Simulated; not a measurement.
# SrLu2O6, r2SCAN: a self-consistent calculation at fixed positions

Program: an electronic-structure code (development build), plane waves with its own PAW datasets. The cell is a known structure type with other elements put in, at an estimated volume. It was generated, and needn't be a real material.

## Input

Lengths are in Å, energies in eV and positions fractional. Keys for the starting density, mixing and convergence are left out.

```yaml
crystal:
  lattice:
    - [2.630619, 4.556364, 0.0]
    - [-2.630619, 4.556364, 0.0]
    - [0.0, 0.0, 5.354541]
  atoms:
    - { symbol: Sr, position: [0.0, 0.0, 0.0] }
    - { symbol: Lu, position: [0.33333, 0.33334, 0.5] }
    - { symbol: Lu, position: [0.66667, 0.66666, 0.5] }
    - { symbol: O, position: [0.3798, 0.6202, 0.3035] }
    - { symbol: O, position: [0.0, 0.3798, 0.3035] }
    - { symbol: O, position: [0.6202, 0.0, 0.3035] }
    - { symbol: O, position: [0.0, 0.6202, 0.6965] }
    - { symbol: O, position: [0.6202, 0.3798, 0.6965] }
    - { symbol: O, position: [0.3798, 0.0, 0.6965] }
kpoints:
  mp_grid: { grid: [4, 4, 4], shift: [0.0, 0.0, 0.0] }
magnetization:
  spin_polarized: false
scf:
  occupations: { method: fermi_dirac }
  lower_state_search: "off"
hamiltonian:
  pseudopotentials: { kind: paw }
  xc: r2scan
basis:
  ecutwfc: 500
```

## Result

- Free energy: -36455.1123 eV per cell, -4050.5680 eV per atom (its zero depends on the PAW datasets)
- Energy extrapolated to zero smearing: -36454.9297 eV per cell
- Valence electrons: 96
- k-points at the start of the run: 13
- Spin: not polarised

Electrons near each atom are the smooth valence density's integral over a sphere (radii in Å: Sr 1.40, Lu 1.40, O 0.95). The spheres may overlap, only waves up to 11 Å⁻¹ are summed, and the values aren't ionic charges.

| Atom | Electrons |
|---|---|
| Sr 1 | 7.97 |
| Lu 2 | 24.51 |
| Lu 3 | 24.51 |
| O 4 | 5.74 |
| O 5 | 5.74 |
| O 6 | 5.74 |
| O 7 | 5.74 |
| O 8 | 5.74 |
| O 9 | 5.74 |

Long-wave Fourier components of the smooth valence density, as its integral over the cell times exp(-iG·r), in electrons:

| h k l | d, Å | Re | Im |
|---|---|---|---|
| 0 0 1 | 5.354 | -46.9 | 0.00 |
| 0 1 0 | 4.556 | -18.8 | 0.00 |
| 1 0 0 | 4.556 | -18.8 | 0.00 |
| 1 1 0 | 4.556 | -18.8 | 0.00 |
| 0 1 1 | 3.470 | 25.4 | 0.00 |
| 0 1 -1 | 3.470 | 25.4 | 0.00 |
| 1 0 1 | 3.470 | 25.4 | 0.00 |
| 1 0 -1 | 3.470 | 25.4 | 0.00 |
| 1 1 1 | 3.470 | 25.4 | 0.00 |
| 1 1 -1 | 3.470 | 25.4 | 0.00 |
| 0 0 2 | 2.677 | 16.6 | 0.00 |
| 1 2 0 | 2.631 | 24.1 | 0.00 |
| 2 1 0 | 2.631 | 24.1 | 0.00 |
| 1 -1 0 | 2.631 | 24.1 | 0.00 |

This state isn't known to be the ground state.
